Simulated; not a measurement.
# Ni2F6, a composed functional: a self-consistent calculation at fixed positions

Program: an electronic-structure code (development build), plane waves with its own PAW datasets. The cell is a known structure type with other elements put in, at an estimated volume. It was generated, and needn't be a real material.

## Input

Lengths are in Å, energies in eV and positions fractional. Keys for the starting density, mixing and convergence are left out.

```yaml
crystal:
  lattice:
    - [2.45705206, 4.25573623, 0.0]
    - [-2.45705206, 4.25573623, 0.0]
    - [0.0, -2.83715782, 4.3409545]
  atoms:
    - { symbol: Ni, position: [0.0, 0.0, 0.0] }
    - { symbol: Ni, position: [0.5, 0.5, 0.5] }
    - { symbol: F, position: [0.8653, 0.6347, 0.75] }
    - { symbol: F, position: [0.25, 0.8653, 0.75] }
    - { symbol: F, position: [0.6347, 0.25, 0.75] }
    - { symbol: F, position: [0.1347, 0.3653, 0.25] }
    - { symbol: F, position: [0.75, 0.1347, 0.25] }
    - { symbol: F, position: [0.3653, 0.75, 0.25] }
kpoints:
  mp_grid: { grid: [5, 5, 4], shift: [0.0, 0.0, 0.0] }
magnetization:
  spin_polarized: false
scf:
  occupations: { method: fermi_dirac }
  lower_state_search: "off"
hamiltonian:
  pseudopotentials: { kind: paw }
  xc: { exchange: rpbe, correlation: lyp }
basis:
  ecutwfc: 420
```

## Result

- Free energy: -16555.3422 eV per cell, -2069.4178 eV per atom (its zero depends on the PAW datasets)
- Energy extrapolated to zero smearing: -16555.2597 eV per cell
- Valence electrons: 78
- k-points at the start of the run: 33
- Spin: not polarised

Electrons near each atom are the smooth valence density's integral over a sphere (radii in Å: Ni 1.38, F 0.96). The spheres may overlap, only waves up to 11 Å⁻¹ are summed, and the values aren't ionic charges.

| Atom | Electrons |
|---|---|
| Ni 1 | 18.50 |
| Ni 2 | 18.50 |
| F 3 | 6.70 |
| F 4 | 6.70 |
| F 5 | 6.70 |
| F 6 | 6.70 |
| F 7 | 6.70 |
| F 8 | 6.70 |

Long-wave Fourier components of the smooth valence density, as its integral over the cell times exp(-iG·r), in electrons:

| h k l | d, Å | Re | Im |
|---|---|---|---|
| 0 1 -1 | 3.562 | 34.2 | 0.00 |
| 1 1 0 | 3.562 | 34.2 | 0.00 |
| 1 0 -1 | 3.562 | 34.2 | 0.00 |
| 1 1 -2 | 2.586 | 19.7 | 0.00 |
| 0 1 1 | 2.586 | 19.7 | 0.00 |
| 1 0 1 | 2.586 | 19.7 | 0.00 |
| 1 2 -1 | 2.457 | 10.9 | 0.00 |
| 2 1 -1 | 2.457 | 10.9 | 0.00 |
| 1 -1 0 | 2.457 | 10.9 | 0.00 |
| 0 0 2 | 2.171 | -3.61 | 0.00 |
| 1 2 0 | 2.138 | 19.7 | 0.00 |
| 1 2 -2 | 2.138 | -19.7 | 0.00 |
| 1 -1 1 | 2.138 | 19.7 | 0.00 |
| 1 -1 -1 | 2.138 | -19.7 | 0.00 |

This state isn't known to be the ground state.
